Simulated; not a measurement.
# O3LaTi, PBE with spin-orbit coupling: a self-consistent calculation at fixed positions

Program: an electronic-structure code (development build), plane waves with its own PAW datasets. The cell is a known structure type with other elements put in, at an estimated volume. It was generated, and needn't be a real material.

## Input

Lengths are in Å, energies in eV and positions fractional. Keys for the starting density, mixing and convergence are left out.

```yaml
crystal:
  lattice:
    - [3.965559, 0.0, 0.0]
    - [0.0, 3.965559, 0.0]
    - [0.0, 0.0, 3.965559]
  atoms:
    - { symbol: O, position: [0.5, 0.5, 0.0] }
    - { symbol: O, position: [0.0, 0.5, 0.5] }
    - { symbol: O, position: [0.5, 0.0, 0.5] }
    - { symbol: La, position: [0.0, 0.0, 0.0] }
    - { symbol: Ti, position: [0.5, 0.5, 0.5], spin: 1, spin_axis: [0.0, 0.0, 1.0] }
kpoints:
  mp_grid: { grid: [5, 5, 5], shift: [0.5, 0.5, 0.5] }
magnetization:
  noncollinear: true
  spin_orbit: true
scf:
  occupations: { method: fermi_dirac }
hamiltonian:
  pseudopotentials: { kind: paw_fr }
  xc: pbe
basis:
  ecutwfc: 420
```

## Result

- Free energy: -10465.9595 eV per cell, -2093.1919 eV per atom (its zero depends on the PAW datasets)
- Energy extrapolated to zero smearing: -10465.9375 eV per cell
- Valence electrons: 41
- k-points at the start of the run: 18
- Spin: spinor wavefunctions, with every site's spin moment under 0.01 μB

Electrons near each atom are the smooth valence density's integral over a sphere (radii in Å: O 0.95, La 1.40, Ti 1.40). The spheres may overlap, only waves up to 11 Å⁻¹ are summed, and the values aren't ionic charges.

| Atom | Electrons |
|---|---|
| O 1 | 5.72 |
| O 2 | 5.72 |
| O 3 | 5.72 |
| La 4 | 8.11 |
| Ti 5 | 12.01 |

Long-wave Fourier components of the smooth valence density, as the integral over the cell of the density times exp(-iG·r), in electrons:

| h k l | d, Å | Re | Im |
|---|---|---|---|
| 0 0 1 | 3.966 | -8.02 | 0.00 |
| 0 1 0 | 3.966 | -8.02 | 0.00 |
| 1 0 0 | 3.966 | -8.02 | 0.00 |
| 0 1 1 | 2.804 | 6.13 | 0.00 |
| 0 1 -1 | 2.804 | 6.13 | 0.00 |
| 1 0 1 | 2.804 | 6.13 | 0.00 |
| 1 0 -1 | 2.804 | 6.13 | 0.00 |
| 1 1 0 | 2.804 | 6.13 | 0.00 |
| 1 -1 0 | 2.804 | 6.13 | 0.00 |
| 1 1 1 | 2.289 | 7.40 | 0.00 |
| 1 1 -1 | 2.289 | 7.40 | 0.00 |
| 1 -1 1 | 2.289 | 7.40 | 0.00 |
| 1 -1 -1 | 2.289 | 7.40 | 0.00 |
| 0 0 2 | 1.983 | 15.1 | 0.00 |

This state isn't known to be the ground state.
